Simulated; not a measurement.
# CsCd4As3, a composed functional: a self-consistent calculation at fixed positions

Program: an electronic-structure code (development build), plane waves with its own PAW datasets. The cell is strained, with displaced atoms. It was generated, and needn't be a real material.

## Input

Lengths are in Å, energies in eV and positions fractional. Keys for the starting density, mixing and convergence are left out.

```yaml
crystal:
  lattice:
    - [4.556493, 0.010746, 0.017807]
    - [0.010746, 4.453316, 0.018409]
    - [0.042695, 0.044139, 11.022363]
  atoms:
    - { symbol: Cs, position: [0.022018, 0.028276, 0.490681] }
    - { symbol: Cd, position: [0.030367, 0.533835, 0.168186] }
    - { symbol: Cd, position: [0.502614, 0.002324, 0.169355] }
    - { symbol: Cd, position: [0.989741, 0.530443, 0.853198] }
    - { symbol: Cd, position: [0.549239, 0.965167, 0.829317] }
    - { symbol: As, position: [0.47389, 0.485169, 0.308285] }
    - { symbol: As, position: [0.490743, 0.479089, 0.684092] }
    - { symbol: As, position: [0.98393, 0.999788, 0.995583] }
kpoints:
  mp_grid: { grid: [3, 3, 1], shift: [0, 0, 0] }
magnetization:
  spin_polarized: false
scf:
  occupations: { method: fermi_dirac }
hamiltonian:
  pseudopotentials: { kind: paw }
  xc:
    exchange: pbe
    correlation: pbe
    exx: { coeff: 0.236, omega: 0.172 }
basis:
  ecutwfc: 420
```

## Result

The hybrid ran on the mesh above. Its free energy and density were then corrected to a 4×4×2 mesh, by adding the change that a PBE run showed between the two meshes.

- Free energy: -53280.7833 eV per cell, -6660.0979 eV per atom (its zero depends on the PAW datasets)
- Valence electrons: 134
- k-points at the start of the run: 5
- Spin: not polarised

Electrons near each atom are the smooth valence density's integral over a sphere (radii in Å: Cs 1.40, Cd 1.40, As 1.40). The spheres may overlap, only waves up to 11 Å⁻¹ are summed, and the values aren't ionic charges.

| Atom | Electrons |
|---|---|
| Cs 1 | 6.69 |
| Cd 2 | 18.72 |
| Cd 3 | 18.71 |
| Cd 4 | 18.71 |
| Cd 5 | 18.72 |
| As 6 | 14.04 |
| As 7 | 13.91 |
| As 8 | 14.08 |

Long-wave Fourier components of the smooth valence density, as its integral over the cell times exp(-iG·r), in electrons:

| h k l | d, Å | Re | Im |
|---|---|---|---|
| 0 0 1 | 11.022 | 35.0 | -1.63 |
| 0 0 2 | 5.511 | -32.0 | 2.23 |
| 1 0 0 | 4.556 | -6.72 | 0.98 |
| 0 1 0 | 4.453 | -6.88 | 6.22 |
| 1 0 1 | 4.222 | 9.74 | 4.29 |
| 1 0 -1 | 4.199 | 27.4 | 4.70 |
| 0 1 1 | 4.141 | 12.0 | 8.06 |
| 0 1 -1 | 4.117 | 16.7 | 5.79 |
| 0 0 3 | 3.674 | -31.2 | 7.26 |
| 1 0 2 | 3.525 | 28.5 | 5.39 |
| 1 0 -2 | 3.498 | 40.5 | -3.38 |
| 0 1 2 | 3.478 | 23.0 | -3.15 |
| 0 1 -2 | 3.450 | 29.2 | -2.60 |
| 1 1 0 | 3.192 | -20.6 | 13.7 |

This state isn't known to be the ground state.
